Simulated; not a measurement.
# Li3NFe2, a composed functional: a self-consistent calculation at fixed positions

Program: an electronic-structure code (development build), plane waves with its own PAW datasets. The cell is a known structure type with other elements put in, at an estimated volume. It was generated, and needn't be a real material.

## Input

Lengths are in Å, energies in eV and positions fractional. Keys for the starting density, mixing and convergence are left out.

```yaml
crystal:
  lattice:
    - [1.845191, 3.195961, 0.0]
    - [-1.845191, 3.195961, 0.0]
    - [0.0, 0.0, 5.878897]
  atoms:
    - { symbol: Li, position: [0.3333, 0.3334, 0.644] }
    - { symbol: Li, position: [0.6667, 0.6666, 0.356] }
    - { symbol: Li, position: [0.0, 0.0, 0.5] }
    - { symbol: "N", position: [0.0, 0.0, 0.0] }
    - { symbol: Fe, position: [0.3333, 0.3334, 0.25219] }
    - { symbol: Fe, position: [0.6667, 0.6666, 0.74781] }
kpoints:
  mp_grid: { grid: [6, 6, 3], shift: [0.0, 0.0, 0.5] }
magnetization:
  spin_polarized: false
scf:
  occupations: { method: fermi_dirac, width: 0.0816 }
  lower_state_search: "off"
hamiltonian:
  pseudopotentials: { kind: paw }
  xc: { exchange: r2scan, correlation: pbe }
basis:
  ecutwfc: 500
```

## Result

- Free energy: -9959.5455 eV per cell, -1659.9243 eV per atom (its zero depends on the PAW datasets)
- Energy extrapolated to zero smearing: -9959.4641 eV per cell
- Valence electrons: 46
- k-points at the start of the run: 34
- Spin: not polarised

Electrons near each atom are the smooth valence density's integral over a sphere (radii in Å: Li 1.40, N 1.02, Fe 1.40). The spheres may overlap, only waves up to 11 Å⁻¹ are summed, and the values aren't ionic charges.

| Atom | Electrons |
|---|---|
| Li 1 | 3.59 |
| Li 2 | 3.59 |
| Li 3 | 3.37 |
| N 4 | 4.37 |
| Fe 5 | 15.28 |
| Fe 6 | 15.28 |

Long-wave Fourier components of the smooth valence density, as its integral over the cell times exp(-iG·r), in electrons:

| h k l | d, Å | Re | Im |
|---|---|---|---|
| 0 0 1 | 5.879 | -1.69 | 0.00 |
| 0 1 0 | 3.196 | -8.29 | 0.00 |
| 1 0 0 | 3.196 | -8.27 | 0.00 |
| 1 1 0 | 3.196 | -8.27 | 0.00 |
| 0 0 2 | 2.939 | -18.0 | 0.00 |
| 0 1 1 | 2.808 | -13.9 | 0.00 |
| 0 1 -1 | 2.808 | 19.3 | 0.00 |
| 1 0 1 | 2.808 | -13.9 | 0.00 |
| 1 0 -1 | 2.808 | 19.3 | 0.00 |
| 1 1 1 | 2.808 | 19.3 | 0.00 |
| 1 1 -1 | 2.808 | -13.9 | 0.00 |
| 0 1 2 | 2.163 | 11.1 | 0.00 |
| 0 1 -2 | 2.163 | 15.2 | 0.00 |
| 1 0 2 | 2.163 | 11.1 | 0.00 |

This state isn't known to be the ground state.
